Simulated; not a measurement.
# Si2Zr6, a composed functional: a self-consistent calculation at fixed positions

Program: an electronic-structure code (development build), plane waves with its own PAW datasets. The cell is a known structure type with other elements put in, at an estimated volume. It was generated, and needn't be a real material.

## Input

Lengths are in Å, energies in eV and positions fractional. Keys for the starting density, mixing and convergence are left out.

```yaml
crystal:
  lattice:
    - [5.447169, 0.0, 0.0]
    - [0.0, 5.447169, 0.0]
    - [0.0, 0.0, 5.447169]
  atoms:
    - { symbol: Si, position: [0.0, 0.0, 0.0] }
    - { symbol: Si, position: [0.5, 0.5, 0.5] }
    - { symbol: Zr, position: [0.25, 0.0, 0.5] }
    - { symbol: Zr, position: [0.5, 0.75, 0.0] }
    - { symbol: Zr, position: [0.75, 0.0, 0.5] }
    - { symbol: Zr, position: [0.5, 0.25, 0.0] }
    - { symbol: Zr, position: [0.0, 0.5, 0.75] }
    - { symbol: Zr, position: [0.0, 0.5, 0.25] }
kpoints:
  mp_grid: { grid: [2, 2, 2], shift: [0, 0, 0] }
magnetization:
  spin_polarized: false
scf:
  occupations: { method: fermi_dirac, width: 0.0406 }
hamiltonian:
  pseudopotentials: { kind: paw }
  xc: { exchange: pbe, correlation: pbe, exx: { coeff: 0.104 } }
basis:
  ecutwfc: 420
```

## Result

The hybrid ran on the mesh above. Its free energy and density were then corrected to a 4×4×4 mesh, by adding the change that a PBE run showed between the two meshes.

- Free energy: -26382.6186 eV per cell, -3297.8273 eV per atom (its zero depends on the PAW datasets)
- Valence electrons: 80
- k-points at the start of the run: 4
- Spin: not polarised

Electrons near each atom are the smooth valence density's integral over a sphere (radii in Å: Si 1.40, Zr 1.40). The spheres may overlap, only waves up to 11 Å⁻¹ are summed, and the values aren't ionic charges.

| Atom | Electrons |
|---|---|
| Si 1 | 3.27 |
| Si 2 | 3.27 |
| Zr 3 | 10.18 |
| Zr 4 | 10.18 |
| Zr 5 | 10.18 |
| Zr 6 | 10.18 |
| Zr 7 | 10.18 |
| Zr 8 | 10.18 |

Long-wave Fourier components of the smooth valence density, as the integral over the cell of the density times exp(-iG·r), in electrons:

| h k l | d, Å | Re | Im |
|---|---|---|---|
| 0 1 1 | 3.852 | -11.5 | 0.00 |
| 0 1 -1 | 3.852 | -11.5 | 0.00 |
| 1 0 1 | 3.852 | -11.5 | 0.00 |
| 1 0 -1 | 3.852 | -11.5 | 0.00 |
| 1 1 0 | 3.852 | -11.5 | 0.00 |
| 1 -1 0 | 3.852 | -11.5 | 0.00 |
| 0 0 2 | 2.724 | 12.1 | 0.00 |
| 0 2 0 | 2.724 | 12.1 | 0.00 |
| 2 0 0 | 2.724 | 12.1 | 0.00 |
| 0 1 2 | 2.436 | 17.7 | 0.00 |
| 0 1 -2 | 2.436 | 17.7 | 0.00 |
| 0 2 1 | 2.436 | -17.7 | 0.00 |
| 0 2 -1 | 2.436 | -17.7 | 0.00 |
| 1 0 2 | 2.436 | -17.7 | 0.00 |

This state isn't known to be the ground state.
